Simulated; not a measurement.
# Ga8Hf4, a composed functional: a self-consistent calculation at fixed positions

Program: an electronic-structure code (development build), plane waves with its own PAW datasets. The cell is a slab in vacuum. It was generated, and needn't be a real material.

## Input

Lengths are in Å, energies in eV and positions fractional. Keys for the starting density, mixing and convergence are left out.

```yaml
crystal:
  lattice:
    - [4.168897, 0.0, 0.0]
    - [2.023207, -13.222534, 0.0]
    - [0.0, 0.0, 13.018909]
  atoms:
    - { symbol: Ga, position: [0.720834, 0.48528, 0.127836] }
    - { symbol: Ga, position: [0.52737, 0.992285, 0.034224] }
    - { symbol: Ga, position: [0.011145, 0.965309, 0.201673] }
    - { symbol: Ga, position: [0.28418, 0.453032, 0.279944] }
    - { symbol: Ga, position: [0.579287, 0.806829, 0.170022] }
    - { symbol: Ga, position: [0.340179, 0.301633, 0.080353] }
    - { symbol: Ga, position: [0.134687, 0.654925, 0.151824] }
    - { symbol: Ga, position: [0.436464, 0.142551, 0.229112] }
    - { symbol: Hf, position: [0.927195, 0.132679, 0.060156] }
    - { symbol: Hf, position: [0.657756, 0.602281, 0.299269] }
    - { symbol: Hf, position: [0.850307, 0.317236, 0.251809] }
    - { symbol: Hf, position: [0.061469, 0.854438, 0.013292] }
kpoints:
  mp_grid: { grid: [5, 2, 1], shift: [0.5, 0.5, 0.0] }
magnetization:
  spin_polarized: false
scf:
  occupations: { method: fermi_dirac, width: 0.0289 }
  lower_state_search: "off"
hamiltonian:
  pseudopotentials: { kind: paw }
  xc: { exchange: r2scan, correlation: pbesol }
basis:
  ecutwfc: 500
```

## Result

- Free energy: -93333.5609 eV per cell, -7777.7967 eV per atom (its zero depends on the PAW datasets)
- Energy extrapolated to zero smearing: -93333.5360 eV per cell
- Valence electrons: 208
- k-points at the start of the run: 5
- Spin: not polarised

Electrons near each atom are the smooth valence density's integral over a sphere (radii in Å: Ga 1.40, Hf 1.40). The spheres may overlap, only waves up to 11 Å⁻¹ are summed, and the values aren't ionic charges.

| Atom | Electrons |
|---|---|
| Ga 1 | 11.93 |
| Ga 2 | 12.14 |
| Ga 3 | 11.80 |
| Ga 4 | 12.13 |
| Ga 5 | 11.83 |
| Ga 6 | 11.79 |
| Ga 7 | 11.84 |
| Ga 8 | 11.80 |
| Hf 9 | 23.71 |
| Hf 10 | 23.75 |
| Hf 11 | 23.74 |
| Hf 12 | 23.73 |

Long-wave Fourier components of the smooth valence density, as its integral over the cell times exp(-iG·r), in electrons:

| h k l | d, Å | Re | Im |
|---|---|---|---|
| 0 1 0 | 13.223 | 3.31 | -7.79 |
| 0 0 1 | 13.019 | 89.6 | -138 |
| 0 1 1 | 9.277 | 29.6 | 23.5 |
| 0 1 -1 | 9.277 | 53.3 | -24.4 |
| 0 2 0 | 6.611 | 1.82 | 1.75 |
| 0 0 2 | 6.510 | -28.3 | -59.7 |
| 0 2 1 | 5.895 | -11.7 | 10.5 |
| 0 2 -1 | 5.895 | 3.23 | 13.7 |
| 0 1 2 | 5.840 | 45.0 | -12.9 |
| 0 1 -2 | 5.840 | 60.0 | 34.4 |
| 0 2 2 | 4.638 | 1.33 | 17.8 |
| 0 2 -2 | 4.638 | -3.43 | 3.37 |
| 0 3 0 | 4.407 | -6.42 | 16.9 |
| 0 0 3 | 4.340 | 19.9 | 8.20 |

This state isn't known to be the ground state.
